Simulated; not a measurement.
# Bi2Br4Pt2S2, B3LYP5: a self-consistent calculation at fixed positions

Program: an electronic-structure code (development build), plane waves with its own PAW datasets. The cell is a known structure type with other elements put in, at an estimated volume. It was generated, and needn't be a real material.

## Input

Lengths are in Å, energies in eV and positions fractional. Keys for the starting density, mixing and convergence are left out.

```yaml
crystal:
  lattice:
    - [4.108975, 0.0, 0.0]
    - [2.054488, -6.618462, 0.0]
    - [0.0, 0.0, -8.900191]
  atoms:
    - { symbol: Bi, position: [0.2997, 0.4006, 0.75] }
    - { symbol: Bi, position: [0.7003, 0.5994, 0.25] }
    - { symbol: Br, position: [0.35239, 0.29522, 0.43825] }
    - { symbol: Br, position: [0.64761, 0.70478, 0.93825] }
    - { symbol: Br, position: [0.64761, 0.70478, 0.56175] }
    - { symbol: Br, position: [0.35239, 0.29522, 0.06175] }
    - { symbol: Pt, position: [0.0, 0.0, 0.5] }
    - { symbol: Pt, position: [0.0, 0.0, 0.0] }
    - { symbol: S, position: [0.93727, 0.12546, 0.75] }
    - { symbol: S, position: [0.06273, 0.87454, 0.25] }
kpoints:
  mp_grid: { grid: [3, 2, 1], shift: [0, 0, 0] }
magnetization:
  spin_polarized: false
scf:
  occupations: { method: gaussian, width: 0.0802 }
hamiltonian:
  pseudopotentials: { kind: paw }
  xc: b3lyp5
basis:
  ecutwfc: 420
```

## Result

The hybrid ran on the mesh above. Its free energy and density were then corrected to a 5×3×2 mesh, by adding the change that a BLYP run showed between the two meshes.

- Free energy: -62833.7661 eV per cell, -6283.3766 eV per atom (its zero depends on the PAW datasets)
- Valence electrons: 106
- k-points at the start of the run: 4
- Spin: not polarised

Electrons near each atom are the smooth valence density's integral over a sphere (radii in Å: Bi 1.40, Br 1.40, Pt 1.40, S 1.32). The spheres may overlap, only waves up to 11 Å⁻¹ are summed, and the values aren't ionic charges.

| Atom | Electrons |
|---|---|
| Bi 1 | 12.61 |
| Bi 2 | 12.61 |
| Br 3 | 6.09 |
| Br 4 | 6.09 |
| Br 5 | 6.09 |
| Br 6 | 6.09 |
| Pt 7 | 16.93 |
| Pt 8 | 16.93 |
| S 9 | 5.44 |
| S 10 | 5.44 |

Long-wave Fourier components of the smooth valence density, as its integral over the cell times exp(-iG·r), in electrons:

| h k l | d, Å | Re | Im |
|---|---|---|---|
| 0 1 0 | 6.619 | 12.2 | 0.00 |
| 0 1 1 | 5.311 | 12.5 | 0.00 |
| 0 1 -1 | 5.311 | -12.5 | 0.00 |
| 0 0 2 | 4.450 | 12.2 | 0.00 |
| 1 0 0 | 3.924 | 17.3 | 0.00 |
| 1 1 0 | 3.924 | 17.3 | 0.00 |
| 0 1 2 | 3.693 | 32.9 | 0.00 |
| 0 1 -2 | 3.693 | 32.9 | 0.00 |
| 1 0 1 | 3.591 | 10.4 | 0.00 |
| 1 0 -1 | 3.591 | -10.4 | 0.00 |
| 1 1 1 | 3.591 | -10.4 | 0.00 |
| 1 1 -1 | 3.591 | 10.4 | 0.00 |
| 0 2 0 | 3.309 | 17.7 | 0.00 |
| 0 2 1 | 3.102 | -7.44 | 0.00 |

This state isn't known to be the ground state.
